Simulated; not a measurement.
# Pd2Bi4O8, a composed functional: a self-consistent calculation at fixed positions

Program: an electronic-structure code (development build), plane waves with its own PAW datasets. The cell is a known structure type with other elements put in, at an estimated volume. It was generated, and needn't be a real material.

## Input

Lengths are in Å, energies in eV and positions fractional. Keys for the starting density, mixing and convergence are left out.

```yaml
crystal:
  lattice:
    - [-3.502694, 3.502694, 4.521268]
    - [3.502694, -3.502694, 4.521268]
    - [3.502694, 3.502694, -4.521268]
  atoms:
    - { symbol: Pd, position: [0.125, 0.875, 0.25] }
    - { symbol: Pd, position: [0.875, 0.125, 0.75] }
    - { symbol: Bi, position: [0.0, 0.5, 0.5] }
    - { symbol: Bi, position: [0.5, 0.5, 0.5] }
    - { symbol: Bi, position: [0.5, 0.5, 0.0] }
    - { symbol: Bi, position: [0.5, 0.0, 0.0] }
    - { symbol: O, position: [0.7152, 0.248, 0.4672] }
    - { symbol: O, position: [0.248, 0.2808, 0.5328] }
    - { symbol: O, position: [0.2808, 0.248, 0.0328] }
    - { symbol: O, position: [0.248, 0.7152, 0.9672] }
    - { symbol: O, position: [0.2848, 0.752, 0.5328] }
    - { symbol: O, position: [0.752, 0.2848, 0.0328] }
    - { symbol: O, position: [0.7192, 0.752, 0.9672] }
    - { symbol: O, position: [0.752, 0.7192, 0.4672] }
kpoints:
  mp_grid: { grid: [3, 3, 4], shift: [0.0, 0.0, 0.0] }
magnetization:
  spin_polarized: false
scf:
  occupations: { method: fermi_dirac, width: 0.0201 }
  lower_state_search: "off"
hamiltonian:
  pseudopotentials: { kind: paw }
  xc: { exchange: { b88: 0.12, rpw86: 0.88 }, correlation: pbe }
basis:
  ecutwfc: 420
```

## Result

- Free energy: -68506.3054 eV per cell, -4893.3075 eV per atom (its zero depends on the PAW datasets)
- Energy extrapolated to zero smearing: -68506.2877 eV per cell
- Valence electrons: 144
- k-points at the start of the run: 14
- Spin: not polarised

Electrons near each atom are the smooth valence density's integral over a sphere (radii in Å: Pd 1.40, Bi 1.40, O 0.95). The spheres may overlap, only waves up to 11 Å⁻¹ are summed, and the values aren't ionic charges.

| Atom | Electrons |
|---|---|
| Pd 1 | 16.93 |
| Pd 2 | 16.93 |
| Bi 3 | 12.78 |
| Bi 4 | 12.78 |
| Bi 5 | 12.78 |
| Bi 6 | 12.78 |
| O 7 | 5.62 |
| O 8 | 5.62 |
| O 9 | 5.62 |
| O 10 | 5.62 |
| O 11 | 5.62 |
| O 12 | 5.62 |
| O 13 | 5.62 |
| O 14 | 5.62 |

Long-wave Fourier components of the smooth valence density, as its integral over the cell times exp(-iG·r), in electrons:

| h k l | d, Å | Re | Im |
|---|---|---|---|
| 0 1 0 | 5.538 | -5.93 | 0.00 |
| 0 1 -1 | 5.538 | 5.93 | 0.00 |
| 1 0 0 | 5.538 | -5.93 | 0.00 |
| 1 0 -1 | 5.538 | -5.93 | 0.00 |
| 1 -1 1 | 3.503 | -27.6 | 0.00 |
| 1 -1 -1 | 3.503 | 27.6 | 0.00 |
| 0 2 -1 | 3.339 | -24.9 | 0.00 |
| 1 1 0 | 3.339 | 24.9 | 0.00 |
| 1 1 -2 | 3.339 | -24.9 | 0.00 |
| 2 0 -1 | 3.339 | 24.9 | 0.00 |
| 0 1 1 | 2.960 | 27.9 | 0.00 |
| 0 1 -2 | 2.960 | -27.9 | 0.00 |
| 1 0 1 | 2.960 | -27.9 | 0.00 |
| 1 0 -2 | 2.960 | -27.9 | 0.00 |

This state isn't known to be the ground state.
